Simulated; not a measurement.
# F6PbK2, PBE: a self-consistent calculation at fixed positions

Program: an electronic-structure code (development build), plane waves with its own PAW datasets. The cell is a known structure type with other elements put in, then strained and with its atoms displaced. It was generated, and needn't be a real material.

## Input

Lengths are in Å, energies in eV and positions fractional. Keys for the starting density, mixing and convergence are left out.

```yaml
crystal:
  lattice:
    - [5.940804, 0.040101, 0.058019]
    - [-2.935673, 5.17569, -0.056117]
    - [0.046737, -0.025215, 4.793156]
  atoms:
    - { symbol: F, position: [0.15201, 0.848185, 0.272595] }
    - { symbol: F, position: [0.141639, 0.313314, 0.244313] }
    - { symbol: F, position: [0.717939, 0.854073, 0.258538] }
    - { symbol: F, position: [0.841745, 0.160956, 0.770188] }
    - { symbol: F, position: [0.318166, 0.175711, 0.762017] }
    - { symbol: F, position: [0.835632, 0.676964, 0.738491] }
    - { symbol: Pb, position: [0.001974, 0.977731, 0.998863] }
    - { symbol: K, position: [0.337455, 0.676711, 0.745297] }
    - { symbol: K, position: [0.650271, 0.330209, 0.246345] }
kpoints:
  mp_grid: { grid: [4, 4, 4], shift: [0.5, 0.0, 0.0] }
magnetization:
  spin_polarized: false
scf:
  occupations: { method: fermi_dirac }
  lower_state_search: "off"
hamiltonian:
  pseudopotentials: { kind: paw }
  xc: pbe
basis:
  ecutwfc: 420
```

## Result

- Free energy: -19835.8286 eV per cell, -2203.9810 eV per atom (its zero depends on the PAW datasets)
- Energy extrapolated to zero smearing: -19835.8286 eV per cell
- Valence electrons: 74
- k-points at the start of the run: 32
- Spin: not polarised

Electrons near each atom are the smooth valence density's integral over a sphere (radii in Å: F 0.96, Pb 1.40, K 1.40). The spheres may overlap, only waves up to 11 Å⁻¹ are summed, and the values aren't ionic charges.

| Atom | Electrons |
|---|---|
| F 1 | 6.73 |
| F 2 | 6.70 |
| F 3 | 6.76 |
| F 4 | 6.69 |
| F 5 | 6.71 |
| F 6 | 6.72 |
| Pb 7 | 12.69 |
| K 8 | 7.79 |
| K 9 | 7.80 |

Long-wave Fourier components of the smooth valence density, as its integral over the cell times exp(-iG·r), in electrons:

| h k l | d, Å | Re | Im |
|---|---|---|---|
| 0 1 0 | 5.195 | 12.8 | 0.49 |
| 1 0 0 | 5.187 | 13.7 | 0.71 |
| 1 -1 0 | 5.127 | 13.9 | -2.06 |
| 0 0 1 | 4.792 | 10.0 | 0.05 |
| 0 1 -1 | 3.541 | 9.63 | -0.43 |
| 1 0 1 | 3.541 | 9.47 | -1.51 |
| 1 -1 1 | 3.540 | 6.67 | -1.00 |
| 0 1 1 | 3.504 | 7.21 | -2.85 |
| 1 0 -1 | 3.499 | 6.90 | 1.93 |
| 1 -1 -1 | 3.463 | 9.75 | 0.76 |
| 1 1 0 | 3.010 | 7.18 | 2.11 |
| 1 -2 0 | 2.974 | 6.21 | -1.45 |
| 2 -1 0 | 2.970 | 7.24 | 1.63 |
| 0 2 0 | 2.598 | -13.6 | 2.63 |

This state isn't known to be the ground state.
